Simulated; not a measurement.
# F12Bi2Ag, r2SCAN: a self-consistent calculation at fixed positions

Program: an electronic-structure code (development build), plane waves with its own PAW datasets. The cell is strained, with displaced atoms. It was generated, and needn't be a real material.

## Input

Lengths are in Å, energies in eV and positions fractional. Keys for the starting density, mixing and convergence are left out.

```yaml
crystal:
  lattice:
    - [5.049591, -0.020635, -0.016705]
    - [2.254852, 5.026228, -0.079131]
    - [0.124742, 2.158609, 8.772722]
  atoms:
    - { symbol: F, position: [0.314074, 0.223209, 0.228683] }
    - { symbol: F, position: [0.700527, 0.760026, 0.783842] }
    - { symbol: F, position: [0.120475, 0.788275, 0.281041] }
    - { symbol: F, position: [0.884091, 0.201524, 0.715007] }
    - { symbol: F, position: [0.691217, 0.763254, 0.121171] }
    - { symbol: F, position: [0.313347, 0.240333, 0.8688] }
    - { symbol: F, position: [0.773847, 0.224813, 0.376856] }
    - { symbol: F, position: [0.227474, 0.763103, 0.620523] }
    - { symbol: Bi, position: [0.737421, 0.006657, 0.226519] }
    - { symbol: Bi, position: [0.283327, 0.98237, 0.775261] }
    - { symbol: F, position: [0.68477, 0.7846, 0.440947] }
    - { symbol: F, position: [0.316122, 0.206345, 0.57598] }
    - { symbol: F, position: [0.810855, 0.261035, 0.049658] }
    - { symbol: F, position: [0.219037, 0.749513, 0.955148] }
    - { symbol: Ag, position: [0.499118, 0.493552, 0.510851] }
kpoints:
  mp_grid: { grid: [4, 4, 2], shift: [0.5, 0.5, 0.0] }
magnetization:
  spin_polarized: false
scf:
  occupations: { method: fermi_dirac }
  lower_state_search: "off"
hamiltonian:
  pseudopotentials: { kind: paw }
  xc: r2scan
basis:
  ecutwfc: 500
```

## Result

- Free energy: -42134.5601 eV per cell, -2808.9707 eV per atom (its zero depends on the PAW datasets)
- Energy extrapolated to zero smearing: -42134.5027 eV per cell
- Valence electrons: 133
- k-points at the start of the run: 16
- Spin: not polarised

Electrons near each atom are the smooth valence density's integral over a sphere (radii in Å: F 0.96, Bi 1.40, Ag 1.40). The spheres may overlap, only waves up to 11 Å⁻¹ are summed, and the values aren't ionic charges.

| Atom | Electrons |
|---|---|
| F 1 | 6.69 |
| F 2 | 6.71 |
| F 3 | 6.82 |
| F 4 | 6.78 |
| F 5 | 6.75 |
| F 6 | 6.78 |
| F 7 | 6.72 |
| F 8 | 6.73 |
| Bi 9 | 13.56 |
| Bi 10 | 13.63 |
| F 11 | 6.70 |
| F 12 | 6.75 |
| F 13 | 6.67 |
| F 14 | 6.70 |
| Ag 15 | 17.89 |

Long-wave Fourier components of the smooth valence density, as its integral over the cell times exp(-iG·r), in electrons:

| h k l | d, Å | Re | Im |
|---|---|---|---|
| 0 0 1 | 8.803 | -13.6 | 1.74 |
| 0 1 0 | 4.907 | 16.1 | 0.41 |
| 0 1 1 | 4.766 | 14.2 | -0.18 |
| 1 0 0 | 4.599 | -17.9 | -0.05 |
| 0 0 2 | 4.402 | -8.87 | -2.40 |
| 1 1 0 | 4.376 | 12.2 | -0.27 |
| 1 0 -1 | 4.225 | -9.58 | 2.68 |
| 1 1 1 | 4.121 | 9.74 | -2.42 |
| 1 0 1 | 3.942 | 38.6 | -2.29 |
| 0 1 -1 | 3.926 | 13.6 | 2.49 |
| 1 1 -1 | 3.743 | -36.0 | -1.76 |
| 0 1 2 | 3.719 | -35.0 | 2.92 |
| 1 0 -2 | 3.323 | -17.1 | 0.25 |
| 1 1 2 | 3.309 | 17.7 | -3.44 |

This state isn't known to be the ground state.
